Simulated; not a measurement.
# Pr4O4I4, r2SCAN +U: a self-consistent calculation at fixed positions

Program: an electronic-structure code (development build), plane waves with its own PAW datasets. The cell is strained, with displaced atoms. It was generated, and needn't be a real material.

## Input

Lengths are in Å, energies in eV and positions fractional. Keys for the starting density, mixing and convergence are left out.

```yaml
crystal:
  lattice:
    - [8.16748, -0.053769, 0.164146]
    - [-0.026884, 4.17082, 0.037878]
    - [4.267771, 0.058049, 9.315599]
  symmetry: { detect: false, time_reversal: true }
  atoms:
    - { symbol: Pr, position: [0.428783, 0.514065, 0.135423] }
    - { symbol: Pr, position: [0.939789, 0.494264, 0.125493] }
    - { symbol: Pr, position: [0.31886, 0.995605, 0.872879] }
    - { symbol: Pr, position: [0.809361, 0.999327, 0.868326] }
    - { symbol: O, position: [0.993376, 0.998146, 0.99433] }
    - { symbol: O, position: [0.509844, 0.016374, 0.994198] }
    - { symbol: O, position: [0.248174, 0.499766, 0.998297] }
    - { symbol: O, position: [0.762982, 0.526719, 0.005167] }
    - { symbol: I, position: [0.164418, 0.499898, 0.67595] }
    - { symbol: I, position: [0.649956, 0.496915, 0.676921] }
    - { symbol: I, position: [0.084032, 0.005127, 0.33124] }
    - { symbol: I, position: [0.586376, 0.008197, 0.331149] }
kpoints:
  mp_grid: { grid: [3, 4, 2], shift: [0.0, 0.5, 0.0] }
magnetization:
  spin_polarized: false
scf:
  occupations: { method: methfessel_paxton, width: 0.2203 }
hamiltonian:
  pseudopotentials: { kind: paw }
  xc: r2scan
  hubbard:
    projectors: all-electron-ortho-atomic
    sites: [{ species: Pr, l: f, u_eff: 5.38 }]
basis:
  ecutwfc: 500
```

## Result

- Free energy: -60196.6640 eV per cell, -5016.3887 eV per atom (its zero depends on the PAW datasets)
- Energy extrapolated to zero smearing: -60196.6640 eV per cell
- Valence electrons: 144
- k-points at the start of the run: 12
- Spin: not polarised

Electrons near each atom are the smooth valence density's integral over a sphere (radii in Å: Pr 1.40, O 0.95, I 1.40). The spheres may overlap, only waves up to 11 Å⁻¹ are summed, and the values aren't ionic charges.

| Atom | Electrons |
|---|---|
| Pr 1 | 10.26 |
| Pr 2 | 10.40 |
| Pr 3 | 10.34 |
| Pr 4 | 10.39 |
| O 5 | 5.72 |
| O 6 | 5.75 |
| O 7 | 5.75 |
| O 8 | 5.72 |
| I 9 | 15.16 |
| I 10 | 15.17 |
| I 11 | 15.15 |
| I 12 | 15.15 |

Eigenvalues of the Hubbard occupation matrices (for one spin):

- Pr 1 4f: 0.01 0.01 0.01 0.01 0.01 0.02 1.00
- Pr 2 4f: 0.01 0.01 0.01 0.01 0.01 0.02 1.00
- Pr 3 4f: 0.01 0.01 0.01 0.01 0.01 0.02 1.00
- Pr 4 4f: 0.01 0.01 0.01 0.01 0.02 0.02 1.00

Long-wave Fourier components of the smooth valence density, as its integral over the cell times exp(-iG·r), in electrons:

| h k l | d, Å | Re | Im |
|---|---|---|---|
| 0 0 1 | 9.227 | 25.4 | 0.94 |
| 1 0 1 | 7.578 | 1.22 | -0.68 |
| 1 0 0 | 7.356 | -0.75 | -0.40 |
| 1 0 2 | 5.010 | 0.97 | 0.71 |
| 1 0 -1 | 4.820 | 0.96 | 1.82 |
| 0 0 2 | 4.613 | -10.2 | 2.05 |
| 0 1 0 | 4.170 | 0.08 | -0.28 |
| 2 0 1 | 4.081 | -0.05 | 2.73 |
| 0 1 1 | 3.827 | -1.35 | -19.7 |
| 2 0 2 | 3.789 | 0.19 | 22.2 |
| 0 1 -1 | 3.774 | -0.37 | 22.4 |
| 2 0 0 | 3.678 | 1.85 | -21.5 |
| 1 -1 1 | 3.661 | -0.93 | 0.97 |
| 1 -1 0 | 3.659 | -0.08 | 1.85 |

This state isn't known to be the ground state.
